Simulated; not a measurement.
# Mg2Se2O8, a composed functional: a self-consistent calculation at fixed positions

Program: an electronic-structure code (development build), plane waves with its own PAW datasets. The cell is a known structure type with other elements put in, at an estimated volume. It was generated, and needn't be a real material.

## Input

Lengths are in Å, energies in eV and positions fractional. Keys for the starting density, mixing and convergence are left out.

```yaml
crystal:
  lattice:
    - [2.61957, 3.986842, 0.0]
    - [2.61957, -3.986842, 0.0]
    - [0.0, 0.0, -6.576028]
  atoms:
    - { symbol: Mg, position: [0.0, 0.0, 0.0] }
    - { symbol: Mg, position: [0.0, 0.0, 0.5] }
    - { symbol: Se, position: [0.35078, 0.64922, 0.75] }
    - { symbol: Se, position: [0.64922, 0.35078, 0.25] }
    - { symbol: O, position: [0.24939, 0.75061, 0.93643] }
    - { symbol: O, position: [0.75061, 0.24939, 0.43643] }
    - { symbol: O, position: [0.75061, 0.24939, 0.06357] }
    - { symbol: O, position: [0.24939, 0.75061, 0.56357] }
    - { symbol: O, position: [0.69505, 0.77137, 0.75] }
    - { symbol: O, position: [0.30495, 0.22863, 0.25] }
    - { symbol: O, position: [0.77137, 0.69505, 0.25] }
    - { symbol: O, position: [0.22863, 0.30495, 0.75] }
kpoints:
  mp_grid: { grid: [4, 4, 3], shift: [0.5, 0.5, 0.5] }
magnetization:
  spin_polarized: false
scf:
  occupations: { method: methfessel_paxton, width: 0.2885 }
  lower_state_search: "off"
hamiltonian:
  pseudopotentials: { kind: paw }
  xc:
    exchange: { pbe: { weight: 1.0, kappa: 0.606, mu: 0.2751 } }
    correlation: lda
basis:
  ecutwfc: 420
```

## Result

- Free energy: -19554.6899 eV per cell, -1629.5575 eV per atom (its zero depends on the PAW datasets)
- Energy extrapolated to zero smearing: -19554.6899 eV per cell
- Valence electrons: 100
- k-points at the start of the run: 12
- Spin: not polarised

Electrons near each atom are the smooth valence density's integral over a sphere (radii in Å: Mg 1.40, Se 1.40, O 0.95). The spheres may overlap, only waves up to 11 Å⁻¹ are summed, and the values aren't ionic charges.

| Atom | Electrons |
|---|---|
| Mg 1 | 9.33 |
| Mg 2 | 9.33 |
| Se 3 | 21.41 |
| Se 4 | 21.41 |
| O 5 | 6.20 |
| O 6 | 6.20 |
| O 7 | 6.20 |
| O 8 | 6.20 |
| O 9 | 6.13 |
| O 10 | 6.13 |
| O 11 | 6.13 |
| O 12 | 6.13 |

Long-wave Fourier components of the smooth valence density, as the integral over the cell of the density times exp(-iG·r), in electrons:

| h k l | d, Å | Re | Im |
|---|---|---|---|
| 0 1 0 | 4.379 | -0.83 | 0.00 |
| 1 0 0 | 4.379 | -0.83 | 0.00 |
| 1 -1 0 | 3.987 | 5.84 | 0.00 |
| 0 1 1 | 3.645 | -27.0 | 0.00 |
| 0 1 -1 | 3.645 | 27.0 | 0.00 |
| 1 0 1 | 3.645 | 27.0 | 0.00 |
| 1 0 -1 | 3.645 | -27.0 | 0.00 |
| 1 -1 1 | 3.409 | -30.3 | 0.00 |
| 1 -1 -1 | 3.409 | 30.3 | 0.00 |
| 0 0 2 | 3.288 | -13.2 | 0.00 |
| 0 1 2 | 2.629 | 26.6 | 0.00 |
| 0 1 -2 | 2.629 | 26.6 | 0.00 |
| 1 0 2 | 2.629 | 26.6 | 0.00 |
| 1 0 -2 | 2.629 | 26.6 | 0.00 |

This state isn't known to be the ground state.
